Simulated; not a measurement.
# Cr2Cl4, a composed functional: a self-consistent calculation at fixed positions

Program: an electronic-structure code (development build), plane waves with its own PAW datasets. The cell matches entry 2310476 of the Crystallography Open Database, at 0.989 times its volume per atom.

## Input

Lengths are in Å, energies in eV and positions fractional. Keys for the starting density, mixing and convergence are left out.

```yaml
crystal:
  lattice:
    - [6.596221, 0.0, 0.0]
    - [0.0, 5.934706, 0.0]
    - [0.0, 0.0, 3.466976]
  atoms:
    - { symbol: Cr, position: [0.0, 0.0, 0.0] }
    - { symbol: Cr, position: [0.5, 0.5, 0.5] }
    - { symbol: Cl, position: [0.359, 0.27, 0.0] }
    - { symbol: Cl, position: [0.641, 0.73, 0.0] }
    - { symbol: Cl, position: [0.859, 0.23, 0.5] }
    - { symbol: Cl, position: [0.141, 0.77, 0.5] }
kpoints:
  mp_grid: { grid: [3, 3, 5], shift: [0.0, 0.0, 0.5] }
magnetization:
  spin_polarized: false
scf:
  occupations: { method: fermi_dirac, width: 0.0481 }
  lower_state_search: "off"
hamiltonian:
  pseudopotentials: { kind: paw }
  xc: { exchange: r2scan, correlation: pbe }
basis:
  ecutwfc: 500
```

## Result

- Free energy: -11101.6821 eV per cell, -1850.2803 eV per atom (its zero depends on the PAW datasets)
- Energy extrapolated to zero smearing: -11101.6765 eV per cell
- Valence electrons: 56
- k-points at the start of the run: 12
- Spin: not polarised

Electrons near each atom are the smooth valence density's integral over a sphere (radii in Å: Cr 1.40, Cl 1.28). The spheres may overlap, only waves up to 11 Å⁻¹ are summed, and the values aren't ionic charges.

| Atom | Electrons |
|---|---|
| Cr 1 | 13.01 |
| Cr 2 | 13.01 |
| Cl 3 | 6.29 |
| Cl 4 | 6.29 |
| Cl 5 | 6.29 |
| Cl 6 | 6.29 |

Long-wave Fourier components of the smooth valence density, as its integral over the cell times exp(-iG·r), in electrons:

| h k l | d, Å | Re | Im |
|---|---|---|---|
| 1 1 0 | 4.412 | 24.0 | 0.00 |
| 1 -1 0 | 4.412 | 24.0 | 0.00 |
| 2 0 0 | 3.298 | 16.7 | 0.00 |
| 1 0 1 | 3.069 | 9.60 | 0.00 |
| 1 0 -1 | 3.069 | 9.60 | 0.00 |
| 0 1 1 | 2.994 | 16.7 | 0.00 |
| 0 1 -1 | 2.994 | 16.7 | 0.00 |
| 0 2 0 | 2.967 | 5.28 | 0.00 |
| 2 1 0 | 2.883 | 12.8 | 0.00 |
| 2 -1 0 | 2.883 | -12.8 | 0.00 |
| 1 1 1 | 2.726 | -9.15 | 0.00 |
| 1 1 -1 | 2.726 | -9.15 | 0.00 |
| 1 -1 1 | 2.726 | 9.15 | 0.00 |
| 1 -1 -1 | 2.726 | 9.15 | 0.00 |

This state isn't known to be the ground state.
